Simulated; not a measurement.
# ReO6YSr2, PBEsol: a self-consistent calculation at fixed positions

Program: an electronic-structure code (development build), plane waves with its own PAW datasets. The cell is a slab in vacuum. It was generated, and needn't be a real material.

## Input

Lengths are in Å, energies in eV and positions fractional. Keys for the starting density, mixing and convergence are left out.

```yaml
crystal:
  lattice:
    - [5.733965, 0.0, 0.0]
    - [-2.834985, 5.13627, 0.0]
    - [0.0, 0.0, 13.498017]
  atoms:
    - { symbol: Re, position: [0.955412, 0.030035, 0.04523] }
    - { symbol: O, position: [0.931983, 0.516446, 0.321583] }
    - { symbol: O, position: [0.112717, 0.354683, 0.138835] }
    - { symbol: O, position: [0.605453, 0.844434, 0.13048] }
    - { symbol: O, position: [0.436411, 0.008856, 0.319708] }
    - { symbol: O, position: [0.119515, 0.863598, 0.137942] }
    - { symbol: O, position: [0.43928, 0.504479, 0.320623] }
    - { symbol: "Y", position: [0.276101, 0.690498, 0.229455] }
    - { symbol: Sr, position: [0.606088, 0.366725, 0.13387] }
    - { symbol: Sr, position: [0.929397, 0.005666, 0.321962] }
kpoints:
  mp_grid: { grid: [4, 4, 1], shift: [0.0, 0.0, 0.0] }
magnetization:
  spin_polarized: false
scf:
  occupations: { method: fermi_dirac }
  lower_state_search: "off"
hamiltonian:
  pseudopotentials: { kind: paw }
  xc: pbesol
basis:
  ecutwfc: 420
```

## Result

- Free energy: -24877.2111 eV per cell, -2487.7211 eV per atom (its zero depends on the PAW datasets)
- Energy extrapolated to zero smearing: -24876.9295 eV per cell
- Valence electrons: 82
- k-points at the start of the run: 10
- Spin: not polarised

Electrons near each atom are the smooth valence density's integral over a sphere (radii in Å: Re 1.40, O 0.95, Y 1.40, Sr 1.40). The spheres may overlap, only waves up to 11 Å⁻¹ are summed, and the values aren't ionic charges.

| Atom | Electrons |
|---|---|
| Re 1 | 13.36 |
| O 2 | 5.42 |
| O 3 | 5.56 |
| O 4 | 5.55 |
| O 5 | 5.48 |
| O 6 | 5.58 |
| O 7 | 5.42 |
| Y 8 | 9.73 |
| Sr 9 | 7.94 |
| Sr 10 | 7.90 |

Long-wave Fourier components of the smooth valence density, as its integral over the cell times exp(-iG·r), in electrons:

| h k l | d, Å | Re | Im |
|---|---|---|---|
| 0 0 1 | 13.498 | 21.2 | -59.7 |
| 0 0 2 | 6.749 | -17.3 | -14.5 |
| 0 1 0 | 5.136 | 8.66 | 4.71 |
| 1 0 0 | 5.020 | 9.26 | -3.36 |
| 1 -1 0 | 4.994 | 5.82 | 8.04 |
| 0 1 1 | 4.801 | 15.3 | -1.96 |
| 0 1 -1 | 4.801 | 3.09 | -1.02 |
| 1 0 1 | 4.705 | 2.93 | 0.25 |
| 1 0 -1 | 4.705 | 14.4 | 3.47 |
| 1 -1 1 | 4.683 | 13.2 | 6.61 |
| 1 -1 -1 | 4.683 | 4.54 | 2.78 |
| 0 0 3 | 4.499 | 7.76 | -8.80 |
| 0 1 2 | 4.087 | 10.8 | -10.9 |
| 0 1 -2 | 4.087 | 10.6 | -4.52 |

This state isn't known to be the ground state.
